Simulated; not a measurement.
# N2Ta2Cr2, LDA +U: a self-consistent calculation at fixed positions

Program: an electronic-structure code (development build), plane waves with its own PAW datasets. The cell is a known structure type with other elements put in, then strained and with its atoms displaced. It was generated, and needn't be a real material.

## Input

Lengths are in Å, energies in eV and positions fractional. Keys for the starting density, mixing and convergence are left out.

```yaml
crystal:
  lattice:
    - [3.055288, -0.004557, -0.026407]
    - [-0.004557, 3.034505, 0.005033]
    - [-0.064267, 0.01225, 7.323103]
  atoms:
    - { symbol: "N", position: [0.991216, 0.507215, 0.346797] }
    - { symbol: "N", position: [0.540788, 0.997506, 0.609336] }
    - { symbol: Ta, position: [0.981498, 0.491037, 0.671789] }
    - { symbol: Ta, position: [0.505357, 0.033336, 0.325969] }
    - { symbol: Cr, position: [0.979954, 0.442086, 0.069822], spin: 3.0 }
    - { symbol: Cr, position: [0.514877, 0.018368, 0.906158], spin: 3.0 }
kpoints:
  mp_grid: { grid: [6, 6, 3], shift: [0.5, 0.0, 0.0] }
magnetization:
  spin_polarized: true
scf:
  occupations: { method: fermi_dirac }
  lower_state_search: full
hamiltonian:
  pseudopotentials: { kind: paw }
  xc: lda
  hubbard:
    projectors: all-electron-ortho-atomic
    sites: [{ species: Cr, l: d, u: 7.49, j: 0.73 }]
    double_counting: amf
basis:
  ecutwfc: 420
```

## Result

- Free energy: -26767.7244 eV per cell, -4461.2874 eV per atom (its zero depends on the PAW datasets)
- Energy extrapolated to zero smearing: -26767.6931 eV per cell
- Valence electrons: 64
- k-points at the start of the run: 54
- Spin: collinear
- Total spin moment of the cell: about 0.3 μB

Electrons near each atom are the smooth valence density's integral over a sphere (radii in Å: N 1.02, Ta 1.40, Cr 1.40). The spheres may overlap, only waves up to 11 Å⁻¹ are summed, and the values aren't ionic charges. The spin moments are the program's own, from other spheres that don't overlap.

| Atom | Electrons | Spin moment, μB |
|---|---|---|
| N 1 | 5.12 | 0.02 |
| N 2 | 5.14 | 0.02 |
| Ta 3 | 11.64 | 0.01 |
| Ta 4 | 11.74 | 0.00 |
| Cr 5 | 13.96 | -0.38 |
| Cr 6 | 13.93 | 0.51 |

Long-wave Fourier components of the smooth valence density, as its integral over the cell times exp(-iG·r), in electrons:

| h k l | d, Å | Re | Im |
|---|---|---|---|
| 0 0 1 | 7.322 | 5.67 | 0.77 |
| 0 0 2 | 3.661 | 1.11 | 1.39 |
| 1 0 0 | 3.055 | 0.03 | 4.23 |
| 0 1 0 | 3.034 | 0.42 | -6.10 |
| 1 0 -1 | 2.837 | 1.99 | 3.20 |
| 0 1 1 | 2.807 | -2.23 | -0.62 |
| 1 0 1 | 2.802 | 0.34 | -2.13 |
| 0 1 -1 | 2.800 | 0.80 | -5.77 |
| 0 0 3 | 2.441 | 14.2 | 2.02 |
| 1 0 -2 | 2.366 | -0.31 | 16.5 |
| 0 1 2 | 2.340 | -1.05 | 13.7 |
| 0 1 -2 | 2.333 | 0.50 | -16.5 |
| 1 0 2 | 2.326 | 1.59 | -15.0 |
| 1 -1 0 | 2.156 | -26.7 | 1.00 |

This state isn't known to be the ground state.
